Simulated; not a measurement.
# Cs2Au2Te2, LDA with spin-orbit coupling: a self-consistent calculation at fixed positions

Program: an electronic-structure code (development build), plane waves with its own PAW datasets. The cell is a known structure type with other elements put in, at an estimated volume, with no exact symmetry. It was generated, and needn't be a real material.

## Input

Lengths are in Å, energies in eV and positions fractional. Keys for the starting density, mixing and convergence are left out.

```yaml
crystal:
  lattice:
    - [6.1148455, -0.00123068, 0.01970472]
    - [-0.00105473, 5.20802034, 0.00437509]
    - [0.02275324, 0.00589046, 7.0160125]
  atoms:
    - { symbol: Cs, position: [0.252305, 0.488789, 0.740687] }
    - { symbol: Cs, position: [0.739153, 0.505317, 0.304703] }
    - { symbol: Au, position: [0.996227, 0.999427, 0.99833] }
    - { symbol: Au, position: [0.516275, 0.975695, 0.977499] }
    - { symbol: Te, position: [0.267253, 0.014324, 0.311033] }
    - { symbol: Te, position: [0.786353, 0.984424, 0.718523] }
kpoints:
  mp_grid: { grid: [3, 4, 3], shift: [0.0, 0.0, 0.0] }
magnetization:
  noncollinear: true
  spin_orbit: true
scf:
  occupations: { method: fermi_dirac }
hamiltonian:
  pseudopotentials: { kind: paw_fr }
  xc: lda
basis:
  ecutwfc: 420
```

## Result

- Free energy: -50482.6696 eV per cell, -8413.7783 eV per atom (its zero depends on the PAW datasets)
- Energy extrapolated to zero smearing: -50482.6685 eV per cell
- Valence electrons: 88
- k-points at the start of the run: 19
- Spin: spinor wavefunctions, with every site's spin moment under 0.01 μB

Electrons near each atom are the smooth valence density's integral over a sphere (radii in Å: Cs 1.40, Au 1.40, Te 1.40). The spheres may overlap, only waves up to 11 Å⁻¹ are summed, and the values aren't ionic charges.

| Atom | Electrons |
|---|---|
| Cs 1 | 6.68 |
| Cs 2 | 6.67 |
| Au 3 | 18.00 |
| Au 4 | 17.92 |
| Te 5 | 14.11 |
| Te 6 | 14.43 |

Long-wave Fourier components of the smooth valence density, as the integral over the cell of the density times exp(-iG·r), in electrons:

| h k l | d, Å | Re | Im |
|---|---|---|---|
| 0 0 1 | 7.016 | 23.4 | 3.74 |
| 1 0 0 | 6.115 | 1.16 | 1.76 |
| 0 1 0 | 5.208 | 46.1 | 2.38 |
| 1 0 1 | 4.625 | -13.0 | 5.01 |
| 1 0 -1 | 4.595 | 13.6 | 0.37 |
| 0 1 1 | 4.185 | 22.2 | 4.93 |
| 0 1 -1 | 4.178 | 26.1 | -0.15 |
| 1 -1 0 | 3.966 | 4.77 | 3.27 |
| 1 1 0 | 3.964 | -0.87 | -0.20 |
| 0 0 2 | 3.508 | 1.34 | 9.39 |
| 1 1 1 | 3.459 | -26.4 | 3.79 |
| 1 -1 1 | 3.457 | -27.5 | 8.37 |
| 1 -1 -1 | 3.448 | 27.1 | 4.79 |
| 1 1 -1 | 3.443 | 27.5 | 1.34 |

This state isn't known to be the ground state.
